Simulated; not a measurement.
# Au, a composed functional: a self-consistent calculation at fixed positions

Program: an electronic-structure code (development build), plane waves with its own PAW datasets. The cell is a known structure type with other elements put in, at an estimated volume. It was generated, and needn't be a real material.

## Input

Lengths are in Å, energies in eV and positions fractional. Keys for the starting density, mixing and convergence are left out.

```yaml
crystal:
  lattice:
    - [0.0, 2.148986, 2.148986]
    - [2.148986, 0.0, 2.148986]
    - [2.148986, 2.148986, 0.0]
  atoms:
    - { symbol: Au, position: [0.0, 0.0, 0.0] }
kpoints:
  mp_grid: { grid: [4, 4, 4], shift: [0, 0, 0] }
magnetization:
  spin_polarized: false
scf:
  occupations: { method: cold, width: 0.0153 }
hamiltonian:
  pseudopotentials: { kind: paw }
  xc:
    exchange: pbe
    correlation: pbe
    exx: { coeff: 0.443, omega: 0.208 }
basis:
  ecutwfc: 420
```

## Result

The hybrid ran on the mesh above. Its free energy and density were then corrected to a 7×7×7 mesh, by adding the change that a PBE run showed between the two meshes.

- Free energy: -13154.4863 eV per cell, -13154.4863 eV per atom (its zero depends on the PAW datasets)
- Valence electrons: 19
- k-points at the start of the run: 8
- Spin: not polarised

Electrons near each atom are the smooth valence density's integral over a sphere (radii in Å: Au 1.40). The spheres may overlap, only waves up to 11 Å⁻¹ are summed, and the values aren't ionic charges.

| Atom | Electrons |
|---|---|
| Au 1 | 17.72 |

Long-wave Fourier components of the smooth valence density, as its integral over the cell times exp(-iG·r), in electrons:

| h k l | d, Å | Re | Im |
|---|---|---|---|
| 0 1 0 | 2.481 | 9.66 | 0.00 |
| 1 0 0 | 2.481 | 9.66 | 0.00 |
| 1 1 1 | 2.481 | 9.66 | 0.00 |
| 0 0 1 | 2.481 | 9.66 | 0.00 |
| 0 1 1 | 2.149 | 7.98 | 0.00 |
| 1 0 1 | 2.149 | 7.98 | 0.00 |
| 1 1 0 | 2.149 | 7.98 | 0.00 |
| 1 2 1 | 1.520 | 3.94 | 0.00 |
| 1 -1 0 | 1.520 | 3.94 | 0.00 |
| 2 1 1 | 1.520 | 3.94 | 0.00 |
| 0 1 -1 | 1.520 | 3.94 | 0.00 |
| 1 0 -1 | 1.520 | 3.94 | 0.00 |
| 1 1 2 | 1.520 | 3.94 | 0.00 |
| 0 2 1 | 1.296 | 2.33 | 0.00 |

This state isn't known to be the ground state.
